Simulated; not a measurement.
# Sn, LDA: a self-consistent calculation at fixed positions

Program: an electronic-structure code (development build), plane waves with its own PAW datasets. The system is an isolated atom, molecule or cluster in a periodic box.

## Input

Lengths are in Å, energies in eV and positions fractional. Keys for the starting density, mixing and convergence are left out.

```yaml
crystal:
  lattice:
    - [11.238224, 0.0, 0.0]
    - [0.0, 10.684889, 0.0]
    - [0.0, 0.0, 10.116058]
  atoms:
    - { symbol: Sn, position: [0.03956, 0.279892, 0.177174] }
kpoints:
  mp_grid: { grid: [1, 1, 1], shift: [0.0, 0.0, 0.0] }
magnetization:
  spin_polarized: false
scf:
  occupations: { method: fermi_dirac }
  lower_state_search: "off"
hamiltonian:
  pseudopotentials: { kind: paw }
  xc: lda
basis:
  ecutwfc: 420
```

## Result

- Free energy: -5875.4339 eV per cell, -5875.4339 eV per atom (its zero depends on the PAW datasets)
- Energy extrapolated to zero smearing: -5875.2429 eV per cell
- Valence electrons: 14
- k-points at the start of the run: 1
- Spin: not polarised

Electrons near each atom are the smooth valence density's integral over a sphere (radii in Å: Sn 1.40). The spheres may overlap, only waves up to 11 Å⁻¹ are summed, and the values aren't ionic charges.

| Atom | Electrons |
|---|---|
| Sn 1 | 11.98 |

Long-wave Fourier components of the smooth valence density, as its integral over the cell times exp(-iG·r), in electrons:

| h k l | d, Å | Re | Im |
|---|---|---|---|
| 1 0 0 | 11.238 | 12.9 | -3.27 |
| 0 1 0 | 10.685 | -2.47 | -13.0 |
| 0 0 1 | 10.116 | 5.80 | -11.8 |
| 1 1 0 | 7.744 | -5.32 | -11.4 |
| 1 -1 0 | 7.744 | 0.76 | 12.6 |
| 1 0 1 | 7.519 | 2.60 | -12.2 |
| 1 0 -1 | 7.519 | 8.13 | 9.53 |
| 0 1 1 | 7.346 | -12.0 | -3.32 |
| 0 1 -1 | 7.346 | 9.95 | -7.49 |
| 1 1 1 | 6.149 | -11.9 | -0.25 |
| 1 1 -1 | 6.149 | 7.46 | -9.28 |
| 1 -1 1 | 6.149 | 11.0 | 4.60 |
| 1 -1 -1 | 6.149 | -10.3 | 5.90 |
| 2 0 0 | 5.619 | 10.2 | -5.52 |

This state isn't known to be the ground state.
